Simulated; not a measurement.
# Pd2NdSi2, PBE +U: a self-consistent calculation at fixed positions

Program: an electronic-structure code (development build), plane waves with its own PAW datasets. The cell matches entry 1538950 of the Crystallography Open Database, at 1.009 times its volume per atom.

## Input

Lengths are in Å, energies in eV and positions fractional. Keys for the starting density, mixing and convergence are left out.

```yaml
crystal:
  lattice:
    - [-2.10805432, 2.10805432, 4.9609244]
    - [2.10805432, -2.10805432, 4.9609244]
    - [2.10805432, 2.10805432, -4.9609244]
  atoms:
    - { symbol: Pd, position: [0.75, 0.25, 0.5] }
    - { symbol: Pd, position: [0.25, 0.75, 0.5] }
    - { symbol: Nd, position: [0.0, 0.0, 0.0] }
    - { symbol: Si, position: [0.375, 0.375, 0.0] }
    - { symbol: Si, position: [0.625, 0.625, 0.0] }
kpoints:
  mp_grid: { grid: [5, 5, 6], shift: [0.5, 0.5, 0.0] }
magnetization:
  spin_polarized: true
scf:
  occupations: { method: fermi_dirac, width: 0.0144 }
hamiltonian:
  pseudopotentials: { kind: paw }
  xc: pbe
  hubbard:
    projectors: all-electron-ortho-atomic
    sites:
      - { species: Nd, l: f, u_eff: 6.18 }
      - { species: Pd, l: d, u_eff: 1.25 }
basis:
  ecutwfc: 420
```

## Result

- Free energy: -22551.3235 eV per cell, -4510.2647 eV per atom (its zero depends on the PAW datasets)
- Energy extrapolated to zero smearing: -22551.3231 eV per cell
- Valence electrons: 58
- k-points at the start of the run: 48
- Spin: collinear
- Total spin moment of the cell: about 3.1 μB

Electrons near each atom are the smooth valence density's integral over a sphere (radii in Å: Pd 1.40, Nd 1.40, Si 1.40). The spheres may overlap, only waves up to 11 Å⁻¹ are summed, and the values aren't ionic charges. The spin moments are the program's own, from other spheres that don't overlap.

| Atom | Electrons | Spin moment, μB |
|---|---|---|
| Pd 1 | 17.60 | 0.00 |
| Pd 2 | 17.60 | 0.00 |
| Nd 3 | 11.43 | 3.03 |
| Si 4 | 3.63 | -0.01 |
| Si 5 | 3.63 | -0.01 |

Long-wave Fourier components of the smooth valence density, as its integral over the cell times exp(-iG·r), in electrons:

| h k l | d, Å | Re | Im |
|---|---|---|---|
| 1 1 -1 | 4.961 | -20.2 | 0.00 |
| 0 1 0 | 3.880 | 5.84 | 0.00 |
| 0 1 -1 | 3.880 | 5.84 | 0.00 |
| 1 0 0 | 3.880 | 5.84 | 0.00 |
| 1 0 -1 | 3.880 | 5.84 | 0.00 |
| 0 0 1 | 2.981 | -14.8 | 0.00 |
| 1 -1 0 | 2.981 | -14.8 | 0.00 |
| 1 2 -2 | 2.602 | 6.15 | 0.00 |
| 1 2 -1 | 2.602 | 6.15 | 0.00 |
| 2 1 -2 | 2.602 | 6.15 | 0.00 |
| 2 1 -1 | 2.602 | 6.15 | 0.00 |
| 0 2 -1 | 2.555 | 25.2 | 0.00 |
| 1 1 0 | 2.555 | 25.3 | 0.00 |
| 1 1 -2 | 2.555 | 25.3 | 0.00 |

This state isn't known to be the ground state. An open f shell has many self-consistent states, and a run often ends in a higher one.
